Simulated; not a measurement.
# Tb2Ru2As2O2, PBE: a self-consistent calculation at fixed positions

Program: an electronic-structure code (development build), plane waves with its own PAW datasets. The cell is strained, with displaced atoms. It was generated, and needn't be a real material.

## Input

Lengths are in Å, energies in eV and positions fractional. Keys for the starting density, mixing and convergence are left out.

```yaml
crystal:
  lattice:
    - [4.051995, -0.001357, 0.012667]
    - [-0.001357, 4.026887, -0.00046]
    - [0.025398, -0.000921, 8.083602]
  atoms:
    - { symbol: Tb, position: [0.271817, 0.262749, 0.162732] }
    - { symbol: Tb, position: [0.730544, 0.774632, 0.874323] }
    - { symbol: Ru, position: [0.759331, 0.266225, 0.500041] }
    - { symbol: Ru, position: [0.238435, 0.721191, 0.500357] }
    - { symbol: As, position: [0.240782, 0.217851, 0.6585] }
    - { symbol: As, position: [0.775138, 0.763762, 0.318047] }
    - { symbol: O, position: [0.76239, 0.2613, 0.999122] }
    - { symbol: O, position: [0.231716, 0.750308, 9.0e-06] }
kpoints:
  mp_grid: { grid: [5, 5, 3], shift: [0.0, 0.5, 0.5] }
magnetization:
  spin_polarized: false
scf:
  occupations: { method: fermi_dirac }
  lower_state_search: "off"
hamiltonian:
  pseudopotentials: { kind: paw }
  xc: pbe
basis:
  ecutwfc: 420
```

## Result

- Free energy: -42490.0645 eV per cell, -5311.2581 eV per atom (its zero depends on the PAW datasets)
- Energy extrapolated to zero smearing: -42489.2623 eV per cell
- Valence electrons: 112
- k-points at the start of the run: 38
- Spin: not polarised

Electrons near each atom are the smooth valence density's integral over a sphere (radii in Å: Tb 1.40, Ru 1.40, As 1.40, O 0.95). The spheres may overlap, only waves up to 11 Å⁻¹ are summed, and the values aren't ionic charges.

| Atom | Electrons |
|---|---|
| Tb 1 | 16.85 |
| Tb 2 | 16.96 |
| Ru 3 | 15.39 |
| Ru 4 | 15.41 |
| As 5 | 14.58 |
| As 6 | 14.40 |
| O 7 | 5.65 |
| O 8 | 5.65 |

Long-wave Fourier components of the smooth valence density, as its integral over the cell times exp(-iG·r), in electrons:

| h k l | d, Å | Re | Im |
|---|---|---|---|
| 0 0 1 | 8.084 | -10.1 | -3.43 |
| 1 0 0 | 4.052 | 1.50 | -0.08 |
| 0 0 2 | 4.042 | 15.3 | -0.28 |
| 0 1 0 | 4.027 | 0.69 | -0.05 |
| 1 0 1 | 3.631 | -4.71 | 3.26 |
| 1 0 -1 | 3.613 | -2.67 | 4.56 |
| 0 1 -1 | 3.605 | 3.18 | 0.44 |
| 0 1 1 | 3.604 | 0.96 | 7.15 |
| 1 0 2 | 2.870 | -35.7 | 3.31 |
| 1 -1 0 | 2.857 | 14.1 | 0.45 |
| 1 1 0 | 2.855 | -14.2 | 3.32 |
| 0 1 -2 | 2.853 | 33.0 | 1.08 |
| 1 0 -2 | 2.853 | 38.6 | 2.02 |
| 0 1 2 | 2.852 | -40.7 | 3.82 |

This state isn't known to be the ground state.
